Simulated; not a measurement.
# O8Tb2H2, PBE: a self-consistent calculation at fixed positions

Program: an electronic-structure code (development build), plane waves with its own PAW datasets. The cell is a known structure type with other elements put in, then strained and with its atoms displaced. It was generated, and needn't be a real material.

## Input

Lengths are in Å, energies in eV and positions fractional. Keys for the starting density, mixing and convergence are left out.

```yaml
crystal:
  lattice:
    - [-3.467868, 3.466821, 3.141127]
    - [3.302908, -3.491981, 2.982717]
    - [3.399972, 3.424086, -3.169636]
  atoms:
    - { symbol: O, position: [0.530835, 0.342361, 0.180813] }
    - { symbol: O, position: [0.10492, 0.410379, 0.301041] }
    - { symbol: O, position: [0.170492, 0.343471, 0.804552] }
    - { symbol: O, position: [0.101512, 0.78552, 0.69274] }
    - { symbol: O, position: [0.215497, 0.906121, 0.311786] }
    - { symbol: O, position: [0.643381, 0.457278, 0.801586] }
    - { symbol: O, position: [0.589162, 0.905612, 0.695306] }
    - { symbol: O, position: [0.633482, 0.841395, 0.188042] }
    - { symbol: Tb, position: [0.995933, 0.986398, 0.993735] }
    - { symbol: Tb, position: [0.748032, 0.250403, 0.503462] }
    - { symbol: H, position: [0.491846, 0.488877, 0.996381] }
    - { symbol: H, position: [0.251414, 0.758342, 0.495795] }
kpoints:
  mp_grid: { grid: [4, 4, 4], shift: [0.0, 0.0, 0.0] }
magnetization:
  spin_polarized: false
scf:
  occupations: { method: fermi_dirac }
  lower_state_search: "off"
hamiltonian:
  pseudopotentials: { kind: paw }
  xc: pbe
basis:
  ecutwfc: 420
```

## Result

- Free energy: -24436.5973 eV per cell, -2036.3831 eV per atom (its zero depends on the PAW datasets)
- Energy extrapolated to zero smearing: -24435.9826 eV per cell
- Valence electrons: 88
- k-points at the start of the run: 36
- Spin: not polarised

Electrons near each atom are the smooth valence density's integral over a sphere (radii in Å: O 0.95, Tb 1.40, H 0.66). The spheres may overlap, only waves up to 11 Å⁻¹ are summed, and the values aren't ionic charges.

| Atom | Electrons |
|---|---|
| O 1 | 5.37 |
| O 2 | 5.38 |
| O 3 | 5.37 |
| O 4 | 5.41 |
| O 5 | 5.40 |
| O 6 | 5.41 |
| O 7 | 5.37 |
| O 8 | 5.40 |
| Tb 9 | 17.00 |
| Tb 10 | 16.99 |
| H 11 | 0.46 |
| H 12 | 0.45 |

Long-wave Fourier components of the smooth valence density, as its integral over the cell times exp(-iG·r), in electrons:

| h k l | d, Å | Re | Im |
|---|---|---|---|
| 1 -1 0 | 4.851 | -0.13 | -1.14 |
| 0 0 1 | 4.753 | 0.38 | 1.23 |
| 1 0 -1 | 4.644 | 11.7 | -11.5 |
| 0 1 -1 | 4.595 | 10.8 | 11.8 |
| 1 0 0 | 4.554 | 9.42 | 10.1 |
| 0 1 0 | 4.397 | 11.2 | -10.2 |
| 1 -1 1 | 3.445 | 31.9 | 0.54 |
| 1 -1 -1 | 3.347 | 30.1 | -1.15 |
| 1 1 -1 | 3.058 | 0.42 | 0.29 |
| 2 -1 0 | 2.776 | 5.37 | -6.53 |
| 2 -1 -1 | 2.770 | 4.24 | 3.85 |
| 0 1 -2 | 2.757 | 6.29 | -5.63 |
| 1 0 -2 | 2.742 | 4.60 | 5.04 |
| 1 -2 1 | 2.738 | 4.27 | 3.59 |

This state isn't known to be the ground state.
